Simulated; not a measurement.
# F6NaMnCs2, PBE: a self-consistent calculation at fixed positions

Program: an electronic-structure code (development build), plane waves with its own PAW datasets. The cell is strained, with displaced atoms. It was generated, and needn't be a real material.

## Input

Lengths are in Å, energies in eV and positions fractional. Keys for the starting density, mixing and convergence are left out.

```yaml
crystal:
  lattice:
    - [0.051228, 4.401628, 4.461787]
    - [4.415984, 0.043832, 4.469183]
    - [4.410106, 4.403145, 0.04971]
  atoms:
    - { symbol: F, position: [0.778498, 0.219045, 0.211505] }
    - { symbol: F, position: [0.217666, 0.779834, 0.22189] }
    - { symbol: F, position: [0.206484, 0.782836, 0.799504] }
    - { symbol: F, position: [0.779592, 0.207415, 0.784681] }
    - { symbol: F, position: [0.217239, 0.19568, 0.796285] }
    - { symbol: F, position: [0.773576, 0.781401, 0.209674] }
    - { symbol: Na, position: [0.516431, 0.492433, 0.505296] }
    - { symbol: Mn, position: [0.997912, 0.004303, 0.014467] }
    - { symbol: Cs, position: [0.262395, 0.24004, 0.253007] }
    - { symbol: Cs, position: [0.747095, 0.749545, 0.755197] }
kpoints:
  mp_grid: { grid: [4, 4, 4], shift: [0.5, 0.0, 0.5] }
magnetization:
  spin_polarized: false
scf:
  occupations: { method: fermi_dirac }
  lower_state_search: "off"
hamiltonian:
  pseudopotentials: { kind: paw }
  xc: pbe
basis:
  ecutwfc: 420
```

## Result

- Free energy: -21585.4741 eV per cell, -2158.5474 eV per atom (its zero depends on the PAW datasets)
- Energy extrapolated to zero smearing: -21585.2850 eV per cell
- Valence electrons: 84
- k-points at the start of the run: 32
- Spin: not polarised

Electrons near each atom are the smooth valence density's integral over a sphere (radii in Å: F 0.96, Na 1.40, Mn 1.40, Cs 1.40). The spheres may overlap, only waves up to 11 Å⁻¹ are summed, and the values aren't ionic charges.

| Atom | Electrons |
|---|---|
| F 1 | 6.74 |
| F 2 | 6.72 |
| F 3 | 6.70 |
| F 4 | 6.70 |
| F 5 | 6.73 |
| F 6 | 6.69 |
| Na 7 | 8.20 |
| Mn 8 | 15.73 |
| Cs 9 | 6.71 |
| Cs 10 | 6.71 |

Long-wave Fourier components of the smooth valence density, as its integral over the cell times exp(-iG·r), in electrons:

| h k l | d, Å | Re | Im |
|---|---|---|---|
| 1 1 1 | 5.139 | 12.7 | -0.27 |
| 0 1 0 | 5.071 | 14.3 | -0.29 |
| 0 0 1 | 5.063 | 14.6 | -1.12 |
| 1 0 0 | 5.060 | 12.2 | 1.24 |
| 1 1 0 | 4.440 | 23.1 | -0.64 |
| 0 1 1 | 4.387 | 23.3 | -0.01 |
| 1 0 1 | 4.380 | 22.7 | -0.96 |
| 1 2 1 | 3.141 | 14.7 | -2.41 |
| 2 1 1 | 3.133 | 13.7 | -3.57 |
| 1 1 2 | 3.116 | 14.3 | -2.27 |
| 0 1 -1 | 3.104 | 14.9 | 0.41 |
| 1 0 -1 | 3.101 | 14.8 | -0.39 |
| 1 -1 0 | 3.084 | 14.1 | -1.69 |
| 2 2 1 | 2.690 | 0.82 | -1.10 |

This state isn't known to be the ground state.
